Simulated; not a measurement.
# Nb6Si2, a composed functional: a self-consistent calculation at fixed positions

Program: an electronic-structure code (development build), plane waves with its own PAW datasets. The cell is a known structure type with other elements put in, at an estimated volume. It was generated, and needn't be a real material.

## Input

Lengths are in Å, energies in eV and positions fractional. Keys for the starting density, mixing and convergence are left out.

```yaml
crystal:
  lattice:
    - [5.611562, 0.0, 0.0]
    - [-2.805781, 4.859756, 0.0]
    - [0.0, 0.0, 4.489052]
  atoms:
    - { symbol: Nb, position: [0.84, 0.68, 0.25] }
    - { symbol: Nb, position: [0.16, 0.84, 0.75] }
    - { symbol: Nb, position: [0.32, 0.16, 0.25] }
    - { symbol: Nb, position: [0.16, 0.32, 0.75] }
    - { symbol: Nb, position: [0.84, 0.16, 0.25] }
    - { symbol: Nb, position: [0.68, 0.84, 0.75] }
    - { symbol: Si, position: [0.3333, 0.6667, 0.25] }
    - { symbol: Si, position: [0.6666, 0.3333, 0.75] }
kpoints:
  mp_grid: { grid: [4, 4, 4], shift: [0.0, 0.0, 0.0] }
magnetization:
  spin_polarized: false
scf:
  occupations: { method: fermi_dirac, width: 0.0741 }
  lower_state_search: "off"
hamiltonian:
  pseudopotentials: { kind: paw }
  xc: { exchange: r2scan, correlation: pbe }
basis:
  ecutwfc: 500
```

## Result

- Free energy: -28657.0837 eV per cell, -3582.1355 eV per atom (its zero depends on the PAW datasets)
- Energy extrapolated to zero smearing: -28657.0192 eV per cell
- Valence electrons: 86
- k-points at the start of the run: 21
- Spin: not polarised

Electrons near each atom are the smooth valence density's integral over a sphere (radii in Å: Nb 1.40, Si 1.40). The spheres may overlap, only waves up to 11 Å⁻¹ are summed, and the values aren't ionic charges.

| Atom | Electrons |
|---|---|
| Nb 1 | 11.80 |
| Nb 2 | 11.80 |
| Nb 3 | 11.80 |
| Nb 4 | 11.80 |
| Nb 5 | 11.80 |
| Nb 6 | 11.80 |
| Si 7 | 3.73 |
| Si 8 | 3.73 |

Long-wave Fourier components of the smooth valence density, as its integral over the cell times exp(-iG·r), in electrons:

| h k l | d, Å | Re | Im |
|---|---|---|---|
| 0 1 0 | 4.860 | 10.5 | 0.00 |
| 1 0 0 | 4.860 | 10.5 | 0.00 |
| 1 -1 0 | 4.860 | 10.5 | 0.00 |
| 0 1 1 | 3.297 | -9.37 | 0.00 |
| 0 1 -1 | 3.297 | 9.37 | 0.00 |
| 1 0 1 | 3.297 | 9.37 | 0.00 |
| 1 0 -1 | 3.297 | -9.37 | 0.00 |
| 1 -1 1 | 3.297 | -9.37 | 0.00 |
| 1 -1 -1 | 3.297 | 9.37 | 0.00 |
| 1 1 0 | 2.806 | -10.5 | 0.00 |
| 1 -2 0 | 2.806 | -10.5 | 0.00 |
| 2 -1 0 | 2.806 | -10.5 | 0.00 |
| 0 2 0 | 2.430 | -16.0 | 0.00 |
| 2 0 0 | 2.430 | -16.0 | 0.00 |

This state isn't known to be the ground state.
